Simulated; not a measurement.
# O8Er2Cr2, PBE: a self-consistent calculation at fixed positions

Program: an electronic-structure code (development build), plane waves with its own PAW datasets. The cell is strained, with displaced atoms. It was generated, and needn't be a real material.

## Input

Lengths are in Å, energies in eV and positions fractional. Keys for the starting density, mixing and convergence are left out.

```yaml
crystal:
  lattice:
    - [-3.407958, 3.442304, 3.017192]
    - [3.417924, -3.440459, 3.02644]
    - [3.412426, 3.444927, -3.01509]
  atoms:
    - { symbol: O, position: [0.633772, 0.193089, 0.433392] }
    - { symbol: O, position: [0.200863, 0.263899, 0.569786] }
    - { symbol: O, position: [0.267138, 0.204209, 0.067942] }
    - { symbol: O, position: [0.199884, 0.629342, 0.935081] }
    - { symbol: O, position: [0.377035, 0.806667, 0.568259] }
    - { symbol: O, position: [0.801206, 0.369034, 0.066227] }
    - { symbol: O, position: [0.729674, 0.796698, 0.932185] }
    - { symbol: O, position: [0.80027, 0.739644, 0.428687] }
    - { symbol: Er, position: [0.874983, 0.130597, 0.753786] }
    - { symbol: Er, position: [0.11698, 0.87654, 0.247774] }
    - { symbol: Cr, position: [0.629385, 0.382534, 0.252032] }
    - { symbol: Cr, position: [0.375714, 0.623003, 0.75697] }
kpoints:
  mp_grid: { grid: [4, 4, 4], shift: [0.5, 0.0, 0.5] }
magnetization:
  spin_polarized: false
scf:
  occupations: { method: fermi_dirac }
  lower_state_search: "off"
hamiltonian:
  pseudopotentials: { kind: paw }
  xc: pbe
basis:
  ecutwfc: 420
```

## Result

- Free energy: -35476.0249 eV per cell, -2956.3354 eV per atom (its zero depends on the PAW datasets)
- Energy extrapolated to zero smearing: -35475.4619 eV per cell
- Valence electrons: 120
- k-points at the start of the run: 32
- Spin: not polarised

Electrons near each atom are the smooth valence density's integral over a sphere (radii in Å: O 0.95, Er 1.40, Cr 1.40). The spheres may overlap, only waves up to 11 Å⁻¹ are summed, and the values aren't ionic charges.

| Atom | Electrons |
|---|---|
| O 1 | 5.75 |
| O 2 | 5.80 |
| O 3 | 5.77 |
| O 4 | 5.83 |
| O 5 | 5.74 |
| O 6 | 5.82 |
| O 7 | 5.82 |
| O 8 | 5.81 |
| Er 9 | 20.33 |
| Er 10 | 20.30 |
| Cr 11 | 16.76 |
| Cr 12 | 16.95 |

Long-wave Fourier components of the smooth valence density, as its integral over the cell times exp(-iG·r), in electrons:

| h k l | d, Å | Re | Im |
|---|---|---|---|
| 0 0 1 | 4.853 | 1.14 | -0.06 |
| 1 -1 0 | 4.847 | 1.06 | 0.66 |
| 1 0 0 | 4.544 | 7.98 | 1.10 |
| 0 1 -1 | 4.541 | -9.48 | 0.60 |
| 0 1 0 | 4.534 | 7.12 | -0.33 |
| 1 0 -1 | 4.519 | 7.12 | 0.55 |
| 1 -1 1 | 3.444 | -57.6 | -1.00 |
| 1 -1 -1 | 3.415 | 57.5 | 2.08 |
| 1 1 -1 | 3.022 | 0.25 | 0.03 |
| 1 0 1 | 2.744 | 3.88 | -1.31 |
| 1 -2 1 | 2.740 | 3.15 | -1.23 |
| 0 1 -2 | 2.740 | 3.50 | 0.57 |
| 2 -1 0 | 2.738 | 3.52 | -2.17 |
| 0 1 1 | 2.735 | -2.70 | 0.01 |

This state isn't known to be the ground state.
